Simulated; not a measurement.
# Mn4Sb4H2Si2Ga2Ca2, PBE: a self-consistent calculation at fixed positions

Program: an electronic-structure code (development build), plane waves with its own PAW datasets. The cell is a stack of two films. It was generated, and needn't be a real material.

## Input

Lengths are in Å, energies in eV and positions fractional. Keys for the starting density, mixing and convergence are left out.

```yaml
crystal:
  lattice:
    - [5.593663, 0.012983, 0.019329]
    - [0.010108, 4.123592, -0.032952]
    - [0.05495, -0.120327, 15.454471]
  atoms:
    - { symbol: Mn, position: [0.598687, 0.476386, 0.036866], spin: 4.5 }
    - { symbol: Mn, position: [0.627876, 0.920603, 0.294505], spin: 4.5 }
    - { symbol: Mn, position: [0.133907, 0.38105, 0.048431], spin: 4.5 }
    - { symbol: Mn, position: [0.151864, 0.951868, 0.304809], spin: -4.5 }
    - { symbol: Sb, position: [0.900217, 0.942233, 0.11805] }
    - { symbol: Sb, position: [0.921751, 0.445549, 0.38893] }
    - { symbol: Sb, position: [0.419944, 0.402425, 0.211249] }
    - { symbol: Sb, position: [0.36461, 0.930372, 0.493672] }
    - { symbol: H, position: [0.611214, 0.425909, 0.588703] }
    - { symbol: H, position: [0.586878, 0.88201, 0.78972] }
    - { symbol: Si, position: [0.129704, 0.953311, 0.649555] }
    - { symbol: Si, position: [0.096671, 0.366659, 0.862834] }
    - { symbol: Ga, position: [0.261538, 0.466231, 0.588752] }
    - { symbol: Ga, position: [0.21778, 0.920703, 0.782824] }
    - { symbol: Ca, position: [0.675766, 0.416421, 0.714278] }
    - { symbol: Ca, position: [0.669006, 0.934899, 0.928373] }
kpoints:
  mp_grid: { grid: [3, 5, 2], shift: [0.0, 0.5, 0.0] }
magnetization:
  spin_polarized: true
scf:
  occupations: { method: fermi_dirac, width: 0.0112 }
hamiltonian:
  pseudopotentials: { kind: paw }
  xc: pbe
basis:
  ecutwfc: 420
```

## Result

- Free energy: -54031.2856 eV per cell, -3376.9553 eV per atom (its zero depends on the PAW datasets)
- Energy extrapolated to zero smearing: -54031.2840 eV per cell
- Valence electrons: 176
- k-points at the start of the run: 16
- Spin: collinear
- Total spin moment of the cell: about -0.7 μB

Electrons near each atom are the smooth valence density's integral over a sphere (radii in Å: Mn 1.40, Sb 1.40, H 0.66, Si 1.40, Ga 1.40, Ca 1.40). The spheres may overlap, only waves up to 11 Å⁻¹ are summed, and the values aren't ionic charges. The spin moments are the program's own, from other spheres that don't overlap.

| Atom | Electrons | Spin moment, μB |
|---|---|---|
| Mn 1 | 14.14 | -3.67 |
| Mn 2 | 14.09 | 3.52 |
| Mn 3 | 14.12 | 3.45 |
| Mn 4 | 14.10 | -3.54 |
| Sb 5 | 13.18 | -0.04 |
| Sb 6 | 13.03 | 0.02 |
| Sb 7 | 13.13 | -0.03 |
| Sb 8 | 13.09 | 0.02 |
| H 9 | 0.64 | 0.00 |
| H 10 | 0.65 | 0.00 |
| Si 11 | 3.60 | 0.00 |
| Si 12 | 3.14 | -0.06 |
| Ga 13 | 12.34 | 0.00 |
| Ga 14 | 12.34 | 0.00 |
| Ca 15 | 8.44 | 0.00 |
| Ca 16 | 8.54 | -0.05 |

Long-wave Fourier components of the smooth valence density, as its integral over the cell times exp(-iG·r), in electrons:

| h k l | d, Å | Re | Im |
|---|---|---|---|
| 0 0 1 | 15.453 | 5.85 | -29.6 |
| 0 0 2 | 7.726 | -3.73 | -6.58 |
| 1 0 0 | 5.593 | -4.75 | -16.6 |
| 1 0 1 | 5.271 | 11.0 | 16.6 |
| 1 0 -1 | 5.248 | -7.58 | 22.1 |
| 0 0 3 | 5.151 | 18.1 | -9.90 |
| 1 0 2 | 4.546 | -7.06 | 6.12 |
| 1 0 -2 | 4.516 | 9.90 | -4.83 |
| 0 1 0 | 4.123 | 1.95 | -0.81 |
| 0 1 -1 | 4.000 | -6.10 | -1.19 |
| 0 1 1 | 3.968 | -7.77 | -13.7 |
| 0 0 4 | 3.863 | 14.5 | -35.1 |
| 1 0 3 | 3.803 | 16.5 | -8.25 |
| 1 0 -3 | 3.776 | -4.19 | 41.8 |

This state isn't known to be the ground state.
